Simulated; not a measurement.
# GeGa2, a composed functional: a self-consistent calculation at fixed positions

Program: an electronic-structure code (development build), plane waves with its own PAW datasets. The system is an isolated atom, molecule or cluster in a periodic box.

## Input

Lengths are in Å, energies in eV and positions fractional. Keys for the starting density, mixing and convergence are left out.

```yaml
crystal:
  lattice:
    - [13.568155, 0.0, 0.0]
    - [0.0, 13.568155, 0.0]
    - [0.0, 0.0, 13.568155]
  atoms:
    - { symbol: Ge, position: [0.5, 0.5, 0.5] }
    - { symbol: Ga, position: [0.500031859, 0.68392013, 0.545726151] }
    - { symbol: Ga, position: [0.340736374, 0.408012344, 0.545726151] }
kpoints:
  mp_grid: { grid: [1, 1, 1], shift: [0, 0, 0] }
magnetization:
  spin_polarized: false
scf:
  occupations: { method: fermi_dirac, width: 0.0344 }
hamiltonian:
  pseudopotentials: { kind: paw }
  xc: { exchange: pbe, correlation: pbe, exx: { coeff: 0.172 } }
basis:
  ecutwfc: 420
```

## Result

- Free energy: -11856.7395 eV per cell, -3952.2465 eV per atom (its zero depends on the PAW datasets)
- Valence electrons: 40
- k-points at the start of the run: 1
- Spin: not polarised

Electrons near each atom are the smooth valence density's integral over a sphere (radii in Å: Ge 1.40, Ga 1.40). The spheres may overlap, only waves up to 11 Å⁻¹ are summed, and the values aren't ionic charges.

| Atom | Electrons |
|---|---|
| Ge 1 | 12.68 |
| Ga 2 | 11.63 |
| Ga 3 | 11.63 |

Long-wave Fourier components of the smooth valence density, as its integral over the cell times exp(-iG·r), in electrons:

| h k l | d, Å | Re | Im |
|---|---|---|---|
| 0 0 1 | 13.568 | -38.1 | 7.18 |
| 0 1 0 | 13.568 | -29.3 | 4.61 |
| 1 0 0 | 13.568 | -33.1 | -10.6 |
| 0 1 1 | 9.594 | 26.7 | -8.63 |
| 0 1 -1 | 9.594 | 29.4 | -0.03 |
| 1 0 1 | 9.594 | 34.8 | 4.59 |
| 1 0 -1 | 9.594 | 28.6 | 15.3 |
| 1 1 0 | 9.594 | 18.1 | 0.98 |
| 1 -1 0 | 9.594 | 29.6 | 16.3 |
| 1 1 1 | 7.834 | -17.9 | 0.35 |
| 1 1 -1 | 7.834 | -17.3 | -2.21 |
| 1 -1 1 | 7.834 | -33.1 | -10.9 |
| 1 -1 -1 | 7.834 | -23.6 | -19.8 |
| 0 0 2 | 6.784 | 32.9 | -13.0 |

This state isn't known to be the ground state.
